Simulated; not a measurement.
# CsNbO3, RPBE with spin-orbit coupling: a self-consistent calculation at fixed positions

Program: an electronic-structure code (development build), plane waves with its own PAW datasets. The cell is a known structure type with other elements put in, at an estimated volume. It was generated, and needn't be a real material.

## Input

Lengths are in Å, energies in eV and positions fractional. Keys for the starting density, mixing and convergence are left out.

```yaml
crystal:
  lattice:
    - [4.220533, 0.0, 0.0]
    - [0.0, 4.220533, 0.0]
    - [0.0, 0.0, 4.220533]
  atoms:
    - { symbol: Cs, position: [0.5, 0.5, 0.5] }
    - { symbol: Nb, position: [0.0, 0.0, 0.0], spin: 1, spin_axis: [0.0, 0.0, 1.0] }
    - { symbol: O, position: [0.0, 0.0, 0.5] }
    - { symbol: O, position: [0.5, 0.0, 0.0] }
    - { symbol: O, position: [0.0, 0.5, 0.0] }
kpoints:
  mp_grid: { grid: [4, 4, 4], shift: [0.0, 0.0, 0.0] }
magnetization:
  noncollinear: true
  spin_orbit: true
scf:
  occupations: { method: fermi_dirac }
hamiltonian:
  pseudopotentials: { kind: paw_fr }
  xc: rpbe
basis:
  ecutwfc: 420
```

## Result

- Free energy: -11955.7035 eV per cell, -2391.1407 eV per atom (its zero depends on the PAW datasets)
- Energy extrapolated to zero smearing: -11955.7029 eV per cell
- Valence electrons: 40
- k-points at the start of the run: 18
- Spin: spinor wavefunctions, with every site's spin moment under 0.01 μB

Electrons near each atom are the smooth valence density's integral over a sphere (radii in Å: Cs 1.40, Nb 1.40, O 0.95). The spheres may overlap, only waves up to 11 Å⁻¹ are summed, and the values aren't ionic charges.

| Atom | Electrons |
|---|---|
| Cs 1 | 6.83 |
| Nb 2 | 11.26 |
| O 3 | 5.65 |
| O 4 | 5.65 |
| O 5 | 5.65 |

Long-wave Fourier components of the smooth valence density, as the integral over the cell of the density times exp(-iG·r), in electrons:

| h k l | d, Å | Re | Im |
|---|---|---|---|
| 0 0 1 | 4.221 | 8.92 | 0.00 |
| 0 1 0 | 4.221 | 8.92 | 0.00 |
| 1 0 0 | 4.221 | 8.92 | 0.00 |
| 0 1 1 | 2.984 | 5.01 | 0.00 |
| 0 1 -1 | 2.984 | 5.01 | 0.00 |
| 1 0 1 | 2.984 | 5.01 | 0.00 |
| 1 0 -1 | 2.984 | 5.01 | 0.00 |
| 1 1 0 | 2.984 | 5.01 | 0.00 |
| 1 -1 0 | 2.984 | 5.01 | 0.00 |
| 1 1 1 | 2.437 | -8.03 | 0.00 |
| 1 1 -1 | 2.437 | -8.03 | 0.00 |
| 1 -1 1 | 2.437 | -8.03 | 0.00 |
| 1 -1 -1 | 2.437 | -8.03 | 0.00 |
| 0 0 2 | 2.110 | 14.7 | 0.00 |

This state isn't known to be the ground state.
